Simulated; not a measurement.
# Mn2O2, PBE with spin-orbit coupling: a self-consistent calculation at fixed positions

Program: an electronic-structure code (development build), plane waves with its own PAW datasets. The cell is a known structure type with other elements put in, at an estimated volume. It was generated, and needn't be a real material.

## Input

Lengths are in Å, energies in eV and positions fractional. Keys for the starting density, mixing and convergence are left out.

```yaml
crystal:
  lattice:
    - [1.676831, 2.904353, 0.0]
    - [-1.676831, 2.904353, 0.0]
    - [0.0, 0.0, 5.470051]
  atoms:
    - { symbol: Mn, position: [0.33333, 0.33334, 0.0], spin: 4.5, spin_axis: [0.0, 0.0, 1.0] }
    - { symbol: Mn, position: [0.66666, 0.66667, 0.5], spin: -4.5, spin_axis: [0.0, 0.0, 1.0] }
    - { symbol: O, position: [0.33333, 0.33334, 0.385] }
    - { symbol: O, position: [0.66666, 0.66667, 0.885] }
kpoints:
  mp_grid: { grid: [6, 6, 4], shift: [0.0, 0.0, 0.5] }
magnetization:
  noncollinear: true
  spin_orbit: true
scf:
  occupations: { method: gaussian, width: 0.1164 }
hamiltonian:
  pseudopotentials: { kind: paw_fr }
  xc: pbe
basis:
  ecutwfc: 420
```

## Result

- Free energy: -8933.1003 eV per cell, -2233.2751 eV per atom (its zero depends on the PAW datasets)
- Energy extrapolated to zero smearing: -8933.0988 eV per cell
- Valence electrons: 42
- k-points at the start of the run: 20
- Spin: spinor wavefunctions
- Total spin moment of the cell: about (0.0, 0.0, 0.0) μB

Electrons near each atom are the smooth valence density's integral over a sphere (radii in Å: Mn 1.40, O 0.95). The spheres may overlap, only waves up to 11 Å⁻¹ are summed, and the values aren't ionic charges. The spin moments are the program's own, under a smooth weight round each atom that overlaps its neighbours', so an atom can show some of a neighbour's spin and they needn't add up to the total.

| Atom | Electrons | Spin moment (x, y, z), μB |
|---|---|---|
| Mn 1 | 14.38 | 0.00, 0.00, 4.02 |
| Mn 2 | 14.38 | 0.00, 0.00, -4.02 |
| O 3 | 5.70 | 0.00, 0.00, -0.44 |
| O 4 | 5.70 | 0.00, 0.00, 0.44 |

Long-wave Fourier components of the smooth valence density, as its integral over the cell times exp(-iG·r), in electrons:

| h k l | d, Å | Re | Im |
|---|---|---|---|
| 0 1 0 | 2.904 | -14.6 | 0.00 |
| 1 1 0 | 2.904 | -14.6 | 0.00 |
| 1 0 0 | 2.904 | -14.6 | 0.00 |
| 0 0 2 | 2.735 | 20.6 | 8.39 |
| 0 1 1 | 2.565 | -4.60 | -11.0 |
| 0 1 -1 | 2.565 | 4.60 | -11.0 |
| 1 0 1 | 2.565 | -4.60 | -11.0 |
| 1 0 -1 | 2.565 | 4.60 | -11.0 |
| 1 1 1 | 2.565 | 4.60 | 11.0 |
| 1 1 -1 | 2.565 | -4.60 | 11.0 |
| 0 1 2 | 1.991 | -7.97 | -2.94 |
| 0 1 -2 | 1.991 | -7.97 | 2.94 |
| 1 0 2 | 1.991 | -7.97 | -2.94 |
| 1 0 -2 | 1.991 | -7.97 | 2.94 |

This state isn't known to be the ground state.
